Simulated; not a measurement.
# B, r2SCAN: a self-consistent calculation at fixed positions

Program: an electronic-structure code (development build), plane waves with its own PAW datasets. The system is an isolated atom, molecule or cluster in a periodic box.

## Input

Lengths are in Å, energies in eV and positions fractional. Keys for the starting density, mixing and convergence are left out.

```yaml
crystal:
  lattice:
    - [9.513037, 0.0, 0.0]
    - [0.0, 11.425035, 0.0]
    - [0.0, 0.0, 11.258176]
  atoms:
    - { symbol: B, position: [0.405776, 0.397942, 0.279938] }
kpoints:
  mp_grid: { grid: [1, 1, 1], shift: [0.0, 0.0, 0.0] }
magnetization:
  spin_polarized: false
scf:
  occupations: { method: gaussian, width: 0.1839 }
  lower_state_search: "off"
hamiltonian:
  pseudopotentials: { kind: paw }
  xc: r2scan
basis:
  ecutwfc: 500
```

## Result

- Free energy: -149.7221 eV per cell, -149.7221 eV per atom (its zero depends on the PAW datasets)
- Energy extrapolated to zero smearing: -149.6247 eV per cell
- Valence electrons: 3
- k-points at the start of the run: 1
- Spin: not polarised

Electrons near each atom are the smooth valence density's integral over a sphere (radii in Å: B 1.15). The spheres may overlap, only waves up to 11 Å⁻¹ are summed, and the values aren't ionic charges.

| Atom | Electrons |
|---|---|
| B 1 | 1.86 |

Long-wave Fourier components of the smooth valence density, as its integral over the cell times exp(-iG·r), in electrons:

| h k l | d, Å | Re | Im |
|---|---|---|---|
| 0 1 0 | 11.425 | -2.23 | -1.67 |
| 0 0 1 | 11.258 | -0.52 | -2.73 |
| 1 0 0 | 9.513 | -2.24 | -1.51 |
| 0 1 1 | 8.019 | -1.13 | 2.32 |
| 0 1 -1 | 8.019 | 1.90 | -1.74 |
| 1 1 0 | 7.311 | 0.83 | 2.37 |
| 1 -1 0 | 7.311 | 2.51 | -0.12 |
| 1 0 1 | 7.266 | -0.98 | 2.30 |
| 1 0 -1 | 7.266 | 1.76 | -1.78 |
| 1 1 1 | 6.131 | 2.02 | -1.17 |
| 1 1 -1 | 6.131 | -2.31 | 0.35 |
| 1 -1 1 | 6.131 | -0.55 | -2.27 |
| 1 -1 -1 | 6.131 | -0.32 | 2.31 |
| 0 2 0 | 5.713 | 0.64 | 2.15 |

This state isn't known to be the ground state.
